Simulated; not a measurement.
# AgO2Cu, HSE06: a self-consistent calculation at fixed positions

Program: an electronic-structure code (development build), plane waves with its own PAW datasets. The cell matches entry 3000420 of the Crystallography Open Database, at 1.044 times its volume per atom.

## Input

Lengths are in Å, energies in eV and positions fractional. Keys for the starting density, mixing and convergence are left out.

```yaml
crystal:
  lattice:
    - [3.082735, 0.0, 0.0]
    - [-1.541368, 2.669729, 0.0]
    - [-1.541368, 0.889906, 6.285641]
  atoms:
    - { symbol: Ag, position: [0.0, 0.0, 0.0] }
    - { symbol: O, position: [0.1112, 0.8888, 0.3336] }
    - { symbol: O, position: [0.8888, 0.1112, 0.6664] }
    - { symbol: Cu, position: [0.5, 0.5, 0.5] }
kpoints:
  mp_grid: { grid: [4, 4, 2], shift: [0, 0, 0] }
magnetization:
  spin_polarized: false
scf:
  occupations: { method: fermi_dirac, width: 0.01 }
hamiltonian:
  pseudopotentials: { kind: paw }
  xc: hse06
basis:
  ecutwfc: 420
```

## Result

The hybrid ran on the mesh above. Its free energy and density were then corrected to a 7×7×3 mesh, by adding the change that a PBE run showed between the two meshes.

- Free energy: -15347.1325 eV per cell, -3836.7831 eV per atom (its zero depends on the PAW datasets)
- Valence electrons: 50
- k-points at the start of the run: 14
- Spin: not polarised

Electrons near each atom are the smooth valence density's integral over a sphere (radii in Å: Ag 1.40, O 0.95, Cu 1.40). The spheres may overlap, only waves up to 11 Å⁻¹ are summed, and the values aren't ionic charges.

| Atom | Electrons |
|---|---|
| Ag 1 | 18.09 |
| O 2 | 5.58 |
| O 3 | 5.58 |
| Cu 4 | 18.84 |

Long-wave Fourier components of the smooth valence density, as the integral over the cell of the density times exp(-iG·r), in electrons:

| h k l | d, Å | Re | Im |
|---|---|---|---|
| 0 0 1 | 6.286 | -6.21 | 0.00 |
| 0 0 2 | 3.143 | 23.2 | 0.00 |
| 1 -1 -1 | 2.643 | 3.99 | 0.00 |
| 0 1 0 | 2.643 | 3.98 | 0.00 |
| 1 0 0 | 2.643 | 3.98 | 0.00 |
| 0 1 1 | 2.569 | 25.8 | 0.00 |
| 1 -1 0 | 2.569 | 25.8 | 0.00 |
| 1 0 -1 | 2.569 | 25.8 | 0.00 |
| 0 1 -1 | 2.323 | 16.0 | 0.00 |
| 1 0 1 | 2.323 | 16.0 | 0.00 |
| 1 -1 -2 | 2.323 | 16.0 | 0.00 |
| 1 0 -2 | 2.179 | -8.96 | 0.00 |
| 1 -1 1 | 2.179 | -8.87 | 0.00 |
| 0 1 2 | 2.179 | -8.96 | 0.00 |

This state isn't known to be the ground state.
